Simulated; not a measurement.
# Na6P2Se8, PBE: a self-consistent calculation at fixed positions

Program: an electronic-structure code (development build), plane waves with its own PAW datasets. The cell is a slab in vacuum. It was generated, and needn't be a real material.

## Input

Lengths are in Å, energies in eV and positions fractional. Keys for the starting density, mixing and convergence are left out.

```yaml
crystal:
  lattice:
    - [7.238291, 0.0, 0.0]
    - [-0.035023, 7.231419, 0.0]
    - [0.0, 0.0, 24.90370091]
  atoms:
    - { symbol: Na, position: [0.984209, 0.519013, 0.44782005] }
    - { symbol: Na, position: [0.484805, 0.023337, 0.49724388] }
    - { symbol: Na, position: [0.500587, 0.971812, 0.63446825] }
    - { symbol: Na, position: [0.96371, 0.470766, 0.5993206] }
    - { symbol: Na, position: [0.003159, 0.999804, 0.61347721] }
    - { symbol: Na, position: [0.513265, 0.520616, 0.47538374] }
    - { symbol: P, position: [0.016238, 0.955654, 0.47817667] }
    - { symbol: P, position: [0.515559, 0.469232, 0.61370376] }
    - { symbol: Se, position: [0.312033, 0.362711, 0.36849145] }
    - { symbol: Se, position: [0.381572, 0.691755, 0.57262286] }
    - { symbol: Se, position: [0.684855, 0.664769, 0.36553175] }
    - { symbol: Se, position: [0.672272, 0.302574, 0.56878147] }
    - { symbol: Se, position: [0.834145, 0.165883, 0.4303853] }
    - { symbol: Se, position: [0.830232, 0.802793, 0.51280199] }
    - { symbol: Se, position: [0.197373, 0.857788, 0.41813114] }
    - { symbol: Se, position: [0.15212, 0.168374, 0.51271326] }
kpoints:
  mp_grid: { grid: [3, 3, 1], shift: [0.5, 0.5, 0.0] }
magnetization:
  spin_polarized: false
scf:
  occupations: { method: fermi_dirac }
hamiltonian:
  pseudopotentials: { kind: paw }
  xc: pbe
basis:
  ecutwfc: 420
efield:
  axis: 3
  dipole_correction: true
```

## Result

- Free energy: -54182.9359 eV per cell, -3386.4335 eV per atom (its zero depends on the PAW datasets)
- Energy extrapolated to zero smearing: -54182.7036 eV per cell
- Valence electrons: 192
- k-points at the start of the run: 5
- Spin: not polarised

Electrons near each atom are the smooth valence density's integral over a sphere (radii in Å: Na 1.40, P 1.39, Se 1.40). The spheres may overlap, only waves up to 11 Å⁻¹ are summed, and the values aren't ionic charges.

| Atom | Electrons |
|---|---|
| Na 1 | 8.28 |
| Na 2 | 8.31 |
| Na 3 | 8.21 |
| Na 4 | 8.25 |
| Na 5 | 8.19 |
| Na 6 | 8.22 |
| P 7 | 5.92 |
| P 8 | 5.02 |
| Se 9 | 14.53 |
| Se 10 | 15.20 |
| Se 11 | 14.54 |
| Se 12 | 15.36 |
| Se 13 | 14.92 |
| Se 14 | 15.43 |
| Se 15 | 15.08 |
| Se 16 | 15.33 |

Long-wave Fourier components of the smooth valence density, as its integral over the cell times exp(-iG·r), in electrons:

| h k l | d, Å | Re | Im |
|---|---|---|---|
| 0 0 1 | 24.904 | -165 | -6.25 |
| 0 0 2 | 12.452 | 97.5 | 6.59 |
| 0 0 3 | 8.301 | -24.8 | -0.26 |
| 1 0 0 | 7.238 | -1.84 | 5.07 |
| 0 1 0 | 7.231 | 1.26 | 2.20 |
| 1 0 1 | 6.951 | -5.70 | -8.92 |
| 1 0 -1 | 6.951 | 1.15 | -0.75 |
| 0 1 1 | 6.945 | -2.23 | 7.67 |
| 0 1 -1 | 6.945 | -6.44 | -9.77 |
| 1 0 2 | 6.258 | 16.7 | 13.7 |
| 1 0 -2 | 6.258 | 5.18 | -5.03 |
| 0 1 2 | 6.253 | 8.50 | -9.52 |
| 0 1 -2 | 6.253 | 14.2 | 6.55 |
| 0 0 4 | 6.226 | -21.9 | -7.59 |

This state isn't known to be the ground state.
